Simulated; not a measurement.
# HgAg2I4, r2SCAN: a self-consistent calculation at fixed positions

Program: an electronic-structure code (development build), plane waves with its own PAW datasets. The cell is strained, with displaced atoms. It was generated, and needn't be a real material.

## Input

Lengths are in Å, energies in eV and positions fractional. Keys for the starting density, mixing and convergence are left out.

```yaml
crystal:
  lattice:
    - [-0.046358, 6.549362, 0.03022]
    - [6.393093, -0.046358, 0.031448]
    - [3.141922, 3.221285, -6.236342]
  atoms:
    - { symbol: Hg, position: [0.982592, 0.954815, 0.056581] }
    - { symbol: Ag, position: [0.50839, 0.463961, 0.997386] }
    - { symbol: I, position: [0.435969, 0.411698, 0.713157] }
    - { symbol: I, position: [0.612306, 0.14323, 0.16508] }
    - { symbol: I, position: [0.871424, 0.951806, 0.695958] }
    - { symbol: I, position: [0.179837, 0.632922, 0.265418] }
    - { symbol: Ag, position: [0.790053, 0.274001, 0.470516] }
kpoints:
  mp_grid: { grid: [3, 3, 3], shift: [0.5, 0.5, 0.5] }
magnetization:
  spin_polarized: false
scf:
  occupations: { method: fermi_dirac }
  lower_state_search: "off"
hamiltonian:
  pseudopotentials: { kind: paw }
  xc: r2scan
basis:
  ecutwfc: 500
```

## Result

- Free energy: -59146.9351 eV per cell, -8449.5622 eV per atom (its zero depends on the PAW datasets)
- Energy extrapolated to zero smearing: -59146.9336 eV per cell
- Valence electrons: 126
- k-points at the start of the run: 14
- Spin: not polarised

Electrons near each atom are the smooth valence density's integral over a sphere (radii in Å: Hg 1.40, Ag 1.40, I 1.40). The spheres may overlap, only waves up to 11 Å⁻¹ are summed, and the values aren't ionic charges.

| Atom | Electrons |
|---|---|
| Hg 1 | 18.47 |
| Ag 2 | 18.40 |
| I 3 | 15.17 |
| I 4 | 15.36 |
| I 5 | 15.25 |
| I 6 | 15.08 |
| Ag 7 | 18.24 |

Long-wave Fourier components of the smooth valence density, as the integral over the cell of the density times exp(-iG·r), in electrons:

| h k l | d, Å | Re | Im |
|---|---|---|---|
| 0 0 1 | 6.267 | 14.5 | -7.88 |
| 1 0 0 | 5.827 | -3.58 | 20.2 |
| 1 0 1 | 5.782 | -16.9 | -16.6 |
| 0 1 0 | 5.718 | -1.41 | -19.4 |
| 0 1 1 | 5.671 | 8.30 | 7.87 |
| 1 -1 0 | 4.608 | 14.2 | 0.20 |
| 1 1 1 | 4.542 | 13.7 | 13.6 |
| 1 -1 1 | 3.713 | 27.4 | 29.7 |
| 1 -1 -1 | 3.711 | 32.9 | -51.1 |
| 1 1 0 | 3.702 | 57.6 | 45.4 |
| 1 1 2 | 3.654 | 46.2 | -41.0 |
| 1 0 -1 | 3.537 | -5.16 | -2.18 |
| 0 1 -1 | 3.513 | 1.67 | 11.1 |
| 1 0 2 | 3.507 | 10.2 | 18.6 |

This state isn't known to be the ground state.
